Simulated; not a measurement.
# TeK2Cl6, PBE: a self-consistent calculation at fixed positions

Program: an electronic-structure code (development build), plane waves with its own PAW datasets. The cell matches entry 1010188 of the Crystallography Open Database, at 0.988 times its volume per atom.

## Input

Lengths are in Å, energies in eV and positions fractional. Keys for the starting density, mixing and convergence are left out.

```yaml
crystal:
  lattice:
    - [0.0, 7.140826, 0.0]
    - [7.140826, 0.0, 0.0]
    - [3.570413, 3.570413, -5.04937]
  atoms:
    - { symbol: Te, position: [0.0, 0.0, 0.0] }
    - { symbol: K, position: [0.25, 0.75, 0.5] }
    - { symbol: K, position: [0.75, 0.25, 0.5] }
    - { symbol: Cl, position: [0.25, 0.25, 0.5] }
    - { symbol: Cl, position: [0.75, 0.75, 0.5] }
    - { symbol: Cl, position: [0.251, 0.251, 0.0] }
    - { symbol: Cl, position: [0.251, 0.749, 0.0] }
    - { symbol: Cl, position: [0.749, 0.749, 0.0] }
    - { symbol: Cl, position: [0.749, 0.251, 0.0] }
kpoints:
  mp_grid: { grid: [3, 3, 4], shift: [0.5, 0.5, 0.0] }
magnetization:
  spin_polarized: false
scf:
  occupations: { method: cold, width: 0.064 }
  lower_state_search: "off"
hamiltonian:
  pseudopotentials: { kind: paw }
  xc: pbe
basis:
  ecutwfc: 420
```

## Result

- Free energy: -16543.6762 eV per cell, -1838.1862 eV per atom (its zero depends on the PAW datasets)
- Energy extrapolated to zero smearing: -16543.6762 eV per cell
- Valence electrons: 76
- k-points at the start of the run: 14
- Spin: not polarised

Electrons near each atom are the smooth valence density's integral over a sphere (radii in Å: Te 1.40, K 1.40, Cl 1.28). The spheres may overlap, only waves up to 11 Å⁻¹ are summed, and the values aren't ionic charges.

| Atom | Electrons |
|---|---|
| Te 1 | 13.89 |
| K 2 | 7.78 |
| K 3 | 7.78 |
| Cl 4 | 6.20 |
| Cl 5 | 6.20 |
| Cl 6 | 6.20 |
| Cl 7 | 6.20 |
| Cl 8 | 6.20 |
| Cl 9 | 6.20 |

Long-wave Fourier components of the smooth valence density, as its integral over the cell times exp(-iG·r), in electrons:

| h k l | d, Å | Re | Im |
|---|---|---|---|
| 0 1 0 | 5.830 | 13.1 | 0.00 |
| 0 1 1 | 5.830 | 13.1 | 0.00 |
| 1 0 0 | 5.830 | 13.1 | 0.00 |
| 1 0 1 | 5.830 | 13.1 | 0.00 |
| 0 0 1 | 5.049 | 9.77 | 0.00 |
| 1 1 1 | 5.049 | 9.77 | 0.00 |
| 1 -1 0 | 5.049 | 9.77 | 0.00 |
| 1 1 0 | 3.570 | 13.2 | 0.00 |
| 1 1 2 | 3.570 | 13.2 | 0.00 |
| 1 -1 1 | 3.570 | 13.2 | 0.00 |
| 1 -1 -1 | 3.570 | 13.2 | 0.00 |
| 0 2 1 | 3.570 | 13.2 | 0.00 |
| 2 0 1 | 3.570 | 13.2 | 0.00 |
| 0 1 2 | 3.045 | 9.23 | 0.00 |

This state isn't known to be the ground state.
